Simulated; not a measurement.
# ThCl6Cs2, r2SCAN: a self-consistent calculation at fixed positions

Program: an electronic-structure code (development build), plane waves with its own PAW datasets. The cell matches entry 2310668 of the Crystallography Open Database, at 1.039 times its volume per atom.

## Input

Lengths are in Å, energies in eV and positions fractional. Keys for the starting density, mixing and convergence are left out.

```yaml
crystal:
  lattice:
    - [7.712266, 0.0, 0.0]
    - [-3.856133, 6.679021, 0.0]
    - [0.0, 0.0, 6.115926]
  atoms:
    - { symbol: Th, position: [0.0, 0.0, 0.0] }
    - { symbol: Cl, position: [0.178, 0.822, 0.256] }
    - { symbol: Cl, position: [0.178, 0.356, 0.256] }
    - { symbol: Cl, position: [0.644, 0.822, 0.256] }
    - { symbol: Cl, position: [0.822, 0.178, 0.744] }
    - { symbol: Cl, position: [0.356, 0.178, 0.744] }
    - { symbol: Cl, position: [0.822, 0.644, 0.744] }
    - { symbol: Cs, position: [0.3333, 0.6667, 0.75] }
    - { symbol: Cs, position: [0.6667, 0.3333, 0.25] }
kpoints:
  mp_grid: { grid: [3, 3, 3], shift: [0.0, 0.0, 0.5] }
magnetization:
  spin_polarized: false
scf:
  occupations: { method: fermi_dirac }
  lower_state_search: "off"
hamiltonian:
  pseudopotentials: { kind: paw }
  xc: r2scan
basis:
  ecutwfc: 500
```

## Result

- Free energy: -31139.2627 eV per cell, -3459.9181 eV per atom (its zero depends on the PAW datasets)
- Energy extrapolated to zero smearing: -31139.2627 eV per cell
- Valence electrons: 72
- k-points at the start of the run: 10
- Spin: not polarised

Electrons near each atom are the smooth valence density's integral over a sphere (radii in Å: Th 1.40, Cl 1.28, Cs 1.40). The spheres may overlap, only waves up to 11 Å⁻¹ are summed, and the values aren't ionic charges.

| Atom | Electrons |
|---|---|
| Th 1 | 8.29 |
| Cl 2 | 6.20 |
| Cl 3 | 6.20 |
| Cl 4 | 6.20 |
| Cl 5 | 6.20 |
| Cl 6 | 6.20 |
| Cl 7 | 6.20 |
| Cs 8 | 6.67 |
| Cs 9 | 6.67 |

Long-wave Fourier components of the smooth valence density, as its integral over the cell times exp(-iG·r), in electrons:

| h k l | d, Å | Re | Im |
|---|---|---|---|
| 0 1 0 | 6.679 | 5.22 | 0.00 |
| 1 0 0 | 6.679 | 5.22 | 0.00 |
| 1 -1 0 | 6.679 | 5.22 | 0.00 |
| 0 0 1 | 6.116 | 7.14 | 0.00 |
| 0 1 1 | 4.511 | 7.99 | 0.00 |
| 0 1 -1 | 4.511 | 5.01 | 0.00 |
| 1 0 1 | 4.511 | 5.01 | 0.00 |
| 1 0 -1 | 4.511 | 7.99 | 0.00 |
| 1 -1 1 | 4.511 | 7.99 | 0.00 |
| 1 -1 -1 | 4.511 | 5.01 | 0.00 |
| 1 1 0 | 3.856 | 5.45 | 0.00 |
| 1 -2 0 | 3.856 | 5.45 | 0.00 |
| 2 -1 0 | 3.856 | 5.45 | 0.00 |
| 0 2 0 | 3.340 | -11.1 | 0.00 |

This state isn't known to be the ground state.
